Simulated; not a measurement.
# Pb2Y, PBE: a self-consistent calculation at fixed positions

Program: an electronic-structure code (development build), plane waves with its own PAW datasets. The cell is a crystal's, with a point defect. It was generated, and needn't be a real material.

## Input

Lengths are in Å, energies in eV and positions fractional. Keys for the starting density, mixing and convergence are left out.

```yaml
crystal:
  lattice:
    - [4.870195, 0.050339, -0.022895]
    - [0.050339, 4.805083, 0.140366]
    - [-0.022895, 0.140366, 4.731445]
  atoms:
    - { symbol: Pb, position: [0.987352, 0.503092, 0.489372] }
    - { symbol: Pb, position: [0.498118, 0.970704, 0.504332] }
    - { symbol: "Y", position: [0.987334, 0.9992, 0.991573] }
kpoints:
  mp_grid: { grid: [4, 4, 4], shift: [0.5, 0.0, 0.5] }
magnetization:
  spin_polarized: false
scf:
  occupations: { method: fermi_dirac, width: 0.0552 }
  lower_state_search: "off"
hamiltonian:
  pseudopotentials: { kind: paw }
  xc: pbe
basis:
  ecutwfc: 420
```

## Result

- Free energy: -27662.0330 eV per cell, -9220.6777 eV per atom (its zero depends on the PAW datasets)
- Energy extrapolated to zero smearing: -27662.0195 eV per cell
- Valence electrons: 39
- k-points at the start of the run: 32
- Spin: not polarised

Electrons near each atom are the smooth valence density's integral over a sphere (radii in Å: Pb 1.40, Y 1.40). The spheres may overlap, only waves up to 11 Å⁻¹ are summed, and the values aren't ionic charges.

| Atom | Electrons |
|---|---|
| Pb 1 | 12.04 |
| Pb 2 | 12.02 |
| Y 3 | 8.73 |

Long-wave Fourier components of the smooth valence density, as its integral over the cell times exp(-iG·r), in electrons:

| h k l | d, Å | Re | Im |
|---|---|---|---|
| 1 0 0 | 4.869 | 7.73 | 1.35 |
| 0 1 0 | 4.798 | 7.54 | 2.21 |
| 0 0 1 | 4.725 | -13.4 | -0.01 |
| 0 1 1 | 3.470 | 6.07 | -0.57 |
| 1 1 0 | 3.454 | -11.0 | -1.66 |
| 1 0 -1 | 3.409 | 5.82 | 0.38 |
| 1 -1 0 | 3.382 | -10.8 | 1.05 |
| 1 0 1 | 3.373 | 5.78 | -0.57 |
| 0 1 -1 | 3.272 | 5.69 | -2.66 |
| 1 1 1 | 2.837 | 18.7 | 2.73 |
| 1 -1 -1 | 2.816 | 18.7 | -0.67 |
| 1 1 -1 | 2.743 | 17.9 | 1.59 |
| 1 -1 1 | 2.689 | 17.4 | 0.36 |
| 2 0 0 | 2.435 | 15.6 | 1.72 |

This state isn't known to be the ground state.
